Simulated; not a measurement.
# Y4SSb2, PBE: a self-consistent calculation at fixed positions

Program: an electronic-structure code (development build), plane waves with its own PAW datasets. The cell is a known structure type with other elements put in, then strained and with its atoms displaced. It was generated, and needn't be a real material.

## Input

Lengths are in Å, energies in eV and positions fractional. Keys for the starting density, mixing and convergence are left out.

```yaml
crystal:
  lattice:
    - [0.005422, 4.77424, 0.009145]
    - [4.786128, 0.005422, -0.010385]
    - [2.413918, 2.373854, -8.334135]
  atoms:
    - { symbol: "Y", position: [0.478971, 0.984735, 0.002864] }
    - { symbol: "Y", position: [0.010227, 0.509208, 0.987807] }
    - { symbol: "Y", position: [0.327359, 0.348991, 0.320983] }
    - { symbol: "Y", position: [0.663304, 0.675072, 0.663815] }
    - { symbol: S, position: [0.516793, 0.528718, 0.986371] }
    - { symbol: Sb, position: [0.117637, 0.123899, 0.729034] }
    - { symbol: Sb, position: [0.859452, 0.84199, 0.272851] }
kpoints:
  mp_grid: { grid: [4, 4, 2], shift: [0.0, 0.5, 0.0] }
magnetization:
  spin_polarized: false
scf:
  occupations: { method: fermi_dirac }
  lower_state_search: "off"
hamiltonian:
  pseudopotentials: { kind: paw }
  xc: pbe
basis:
  ecutwfc: 420
```

## Result

- Free energy: -29271.8109 eV per cell, -4181.6873 eV per atom (its zero depends on the PAW datasets)
- Energy extrapolated to zero smearing: -29271.7137 eV per cell
- Valence electrons: 80
- k-points at the start of the run: 16
- Spin: not polarised

Electrons near each atom are the smooth valence density's integral over a sphere (radii in Å: Y 1.40, S 1.32, Sb 1.40). The spheres may overlap, only waves up to 11 Å⁻¹ are summed, and the values aren't ionic charges.

| Atom | Electrons |
|---|---|
| Y 1 | 9.32 |
| Y 2 | 9.26 |
| Y 3 | 8.78 |
| Y 4 | 8.79 |
| S 5 | 6.04 |
| Sb 6 | 13.16 |
| Sb 7 | 13.15 |

Long-wave Fourier components of the smooth valence density, as its integral over the cell times exp(-iG·r), in electrons:

| h k l | d, Å | Re | Im |
|---|---|---|---|
| 0 0 1 | 8.333 | 11.9 | 0.62 |
| 0 1 1 | 4.606 | 3.88 | 2.72 |
| 0 1 0 | 4.595 | 2.62 | 4.18 |
| 1 0 0 | 4.594 | 4.37 | -0.13 |
| 1 0 1 | 4.585 | 2.23 | -0.37 |
| 0 0 2 | 4.167 | -11.0 | 1.04 |
| 0 1 2 | 3.634 | -7.68 | -1.56 |
| 1 0 -1 | 3.628 | -7.52 | -2.76 |
| 0 1 -1 | 3.618 | -8.34 | -1.00 |
| 1 0 2 | 3.614 | -8.70 | 0.24 |
| 1 1 1 | 3.384 | 22.3 | 1.74 |
| 1 -1 0 | 3.376 | 22.3 | 0.63 |
| 1 1 2 | 3.136 | -15.8 | -2.28 |
| 1 -1 -1 | 3.135 | -14.8 | -0.13 |

This state isn't known to be the ground state.
